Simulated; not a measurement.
# WCl6, PBE: a self-consistent calculation at fixed positions

Program: an electronic-structure code (development build), plane waves with its own PAW datasets. The cell is strained, with displaced atoms. It was generated, and needn't be a real material.

## Input

Lengths are in Å, energies in eV and positions fractional. Keys for the starting density, mixing and convergence are left out.

```yaml
crystal:
  lattice:
    - [3.056565, 5.274585, 0.004293]
    - [-3.052162, 5.272043, 0.004585]
    - [-3.053896, 1.761178, 5.580661]
  atoms:
    - { symbol: W, position: [0.011214, 0.984991, 0.997434], spin: 1, spin_axis: [-0.46265, 0.26681, 0.84544] }
    - { symbol: Cl, position: [0.373755, 0.836651, 0.232862] }
    - { symbol: Cl, position: [0.765065, 0.178153, 0.214875] }
    - { symbol: Cl, position: [0.081479, 0.570354, 0.237667] }
    - { symbol: Cl, position: [0.577585, 0.21016, 0.733803] }
    - { symbol: Cl, position: [0.208124, 0.868095, 0.773318] }
    - { symbol: Cl, position: [0.910561, 0.452244, 0.779524] }
kpoints:
  mp_grid: { grid: [4, 4, 3], shift: [0.5, 0.5, 0.0] }
magnetization:
  noncollinear: true
  spin_orbit: false
scf:
  occupations: { method: fermi_dirac }
hamiltonian:
  pseudopotentials: { kind: paw }
  xc: pbe
basis:
  ecutwfc: 420
```

## Result

- Free energy: -16866.3227 eV per cell, -2409.4747 eV per atom (its zero depends on the PAW datasets)
- Energy extrapolated to zero smearing: -16866.3223 eV per cell
- Valence electrons: 56
- k-points at the start of the run: 24
- Spin: spinor wavefunctions, with every site's spin moment under 0.01 μB

Electrons near each atom are the smooth valence density's integral over a sphere (radii in Å: W 1.40, Cl 1.28). The spheres may overlap, only waves up to 11 Å⁻¹ are summed, and the values aren't ionic charges.

| Atom | Electrons |
|---|---|
| W 1 | 13.12 |
| Cl 2 | 6.31 |
| Cl 3 | 6.25 |
| Cl 4 | 6.42 |
| Cl 5 | 6.19 |
| Cl 6 | 6.42 |
| Cl 7 | 6.30 |

Long-wave Fourier components of the smooth valence density, as its integral over the cell times exp(-iG·r), in electrons:

| h k l | d, Å | Re | Im |
|---|---|---|---|
| 0 0 1 | 5.579 | 14.8 | 0.22 |
| 1 0 0 | 5.043 | 13.2 | -1.47 |
| 0 1 1 | 5.040 | 15.5 | 1.11 |
| 1 1 0 | 5.027 | 16.5 | 0.04 |
| 1 0 -1 | 4.469 | 12.7 | -0.55 |
| 0 1 0 | 4.466 | 10.0 | 0.02 |
| 1 1 1 | 4.465 | 12.9 | -1.75 |
| 1 0 1 | 3.283 | 7.92 | -0.71 |
| 0 1 2 | 3.282 | 5.99 | 0.04 |
| 1 1 -1 | 3.275 | 6.82 | -0.46 |
| 1 -1 -1 | 3.054 | -4.13 | -3.54 |
| 2 1 0 | 3.048 | -0.67 | -1.33 |
| 1 2 1 | 3.046 | -2.72 | 2.56 |
| 1 1 2 | 2.828 | 5.64 | -0.86 |

This state isn't known to be the ground state.
